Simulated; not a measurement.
# Se4Sb2Tl2, a composed functional: a self-consistent calculation at fixed positions

Program: an electronic-structure code (development build), plane waves with its own PAW datasets. The cell is strained, with displaced atoms. It was generated, and needn't be a real material.

## Input

Lengths are in Å, energies in eV and positions fractional. Keys for the starting density, mixing and convergence are left out.

```yaml
crystal:
  lattice:
    - [4.163037, -0.006921, -0.001946]
    - [-0.007451, 4.471112, 0.008516]
    - [-0.005586, 0.02271, 11.966315]
  atoms:
    - { symbol: Se, position: [0.982382, 0.486296, 0.270023] }
    - { symbol: Se, position: [0.529527, 0.49444, 0.769249] }
    - { symbol: Se, position: [0.969437, 0.491825, 0.731926] }
    - { symbol: Se, position: [0.49792, 0.4906, 0.243321] }
    - { symbol: Sb, position: [0.997911, 0.988771, 0.996982] }
    - { symbol: Sb, position: [0.503032, 0.025681, 0.498054] }
    - { symbol: Tl, position: [0.488002, 0.500441, 0.986444] }
    - { symbol: Tl, position: [0.999135, 0.531126, 0.497062] }
kpoints:
  mp_grid: { grid: [3, 3, 1], shift: [0, 0, 0] }
magnetization:
  spin_polarized: false
scf:
  occupations: { method: fermi_dirac }
hamiltonian:
  pseudopotentials: { kind: paw }
  xc:
    exchange: pbe
    correlation: pbe
    exx: { coeff: 0.375, omega: 0.219 }
basis:
  ecutwfc: 420
```

## Result

The hybrid ran on the mesh above. Its free energy and density were then corrected to a 4×4×2 mesh, by adding the change that a PBE run showed between the two meshes.

- Free energy: -57756.3774 eV per cell, -7219.5472 eV per atom (its zero depends on the PAW datasets)
- Valence electrons: 120
- k-points at the start of the run: 5
- Spin: not polarised

Electrons near each atom are the smooth valence density's integral over a sphere (radii in Å: Se 1.40, Sb 1.40, Tl 1.40). The spheres may overlap, only waves up to 11 Å⁻¹ are summed, and the values aren't ionic charges.

| Atom | Electrons |
|---|---|
| Se 1 | 15.63 |
| Se 2 | 15.88 |
| Se 3 | 15.83 |
| Se 4 | 15.58 |
| Sb 5 | 12.93 |
| Sb 6 | 12.94 |
| Tl 7 | 11.34 |
| Tl 8 | 11.33 |

Long-wave Fourier components of the smooth valence density, as its integral over the cell times exp(-iG·r), in electrons:

| h k l | d, Å | Re | Im |
|---|---|---|---|
| 0 0 1 | 11.966 | -1.22 | 0.84 |
| 0 0 2 | 5.983 | -8.83 | 5.57 |
| 0 1 0 | 4.471 | -48.5 | -2.20 |
| 0 1 1 | 4.194 | 0.19 | 0.41 |
| 0 1 -1 | 4.183 | 1.70 | 1.46 |
| 1 0 0 | 4.163 | -0.06 | 5.71 |
| 0 0 3 | 3.989 | 2.51 | 2.50 |
| 1 0 -1 | 3.933 | 2.36 | -0.56 |
| 1 0 1 | 3.931 | -4.45 | -1.33 |
| 0 1 2 | 3.588 | 50.7 | 0.21 |
| 0 1 -2 | 3.575 | 50.4 | 6.58 |
| 1 0 -2 | 3.419 | 0.77 | -3.18 |
| 1 0 2 | 3.416 | 0.24 | -7.93 |
| 1 -1 0 | 3.052 | 0.04 | -7.41 |

This state isn't known to be the ground state.
